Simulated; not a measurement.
# Ba2CuGaCs2, RPBE: a self-consistent calculation at fixed positions

Program: an electronic-structure code (development build), plane waves with its own PAW datasets. The cell is disordered. It was generated, and needn't be a real material.

## Input

Lengths are in Å, energies in eV and positions fractional. Keys for the starting density, mixing and convergence are left out.

```yaml
crystal:
  lattice:
    - [6.958787, -0.076339, -0.132432]
    - [-0.281712, 6.064416, 0.040732]
    - [0.147603, -0.153392, 6.120746]
  atoms:
    - { symbol: Ba, position: [0.002265, 0.477077, 0.692273] }
    - { symbol: Ba, position: [0.328329, 0.019753, 0.643162] }
    - { symbol: Cu, position: [0.475745, 0.019311, 0.134673] }
    - { symbol: Ga, position: [0.800521, 0.942934, 0.651121] }
    - { symbol: Cs, position: [0.547255, 0.528125, 0.345661] }
    - { symbol: Cs, position: [0.992486, 0.928839, 0.145822] }
kpoints:
  mp_grid: { grid: [3, 3, 3], shift: [0.5, 0.0, 0.0] }
magnetization:
  spin_polarized: false
scf:
  occupations: { method: fermi_dirac, width: 0.0293 }
  lower_state_search: "off"
hamiltonian:
  pseudopotentials: { kind: paw }
  xc: rpbe
basis:
  ecutwfc: 420
```

## Result

- Free energy: -33695.3789 eV per cell, -5615.8965 eV per atom (its zero depends on the PAW datasets)
- Energy extrapolated to zero smearing: -33695.3688 eV per cell
- Valence electrons: 70
- k-points at the start of the run: 14
- Spin: not polarised

Electrons near each atom are the smooth valence density's integral over a sphere (radii in Å: Ba 1.40, Cu 1.40, Ga 1.40, Cs 1.40). The spheres may overlap, only waves up to 11 Å⁻¹ are summed, and the values aren't ionic charges.

| Atom | Electrons |
|---|---|
| Ba 1 | 7.39 |
| Ba 2 | 7.42 |
| Cu 3 | 18.20 |
| Ga 4 | 11.82 |
| Cs 5 | 6.70 |
| Cs 6 | 6.72 |

Long-wave Fourier components of the smooth valence density, as its integral over the cell times exp(-iG·r), in electrons:

| h k l | d, Å | Re | Im |
|---|---|---|---|
| 1 0 0 | 6.949 | -9.72 | 4.13 |
| 0 0 1 | 6.123 | -2.00 | -1.76 |
| 0 1 0 | 6.060 | 28.3 | 4.05 |
| 1 -1 0 | 4.703 | -6.99 | -3.45 |
| 1 0 1 | 4.604 | -12.2 | 13.4 |
| 1 0 -1 | 4.585 | -2.50 | -24.0 |
| 1 1 0 | 4.443 | -16.9 | 4.98 |
| 0 1 -1 | 4.349 | 9.99 | 2.51 |
| 0 1 1 | 4.267 | 8.13 | -6.50 |
| 1 -1 1 | 3.762 | -19.7 | -1.34 |
| 1 -1 -1 | 3.698 | -2.47 | -10.1 |
| 1 1 -1 | 3.615 | -1.83 | -0.80 |
| 1 1 1 | 3.577 | -11.8 | -1.92 |
| 2 0 0 | 3.474 | 15.9 | 12.1 |

This state isn't known to be the ground state.
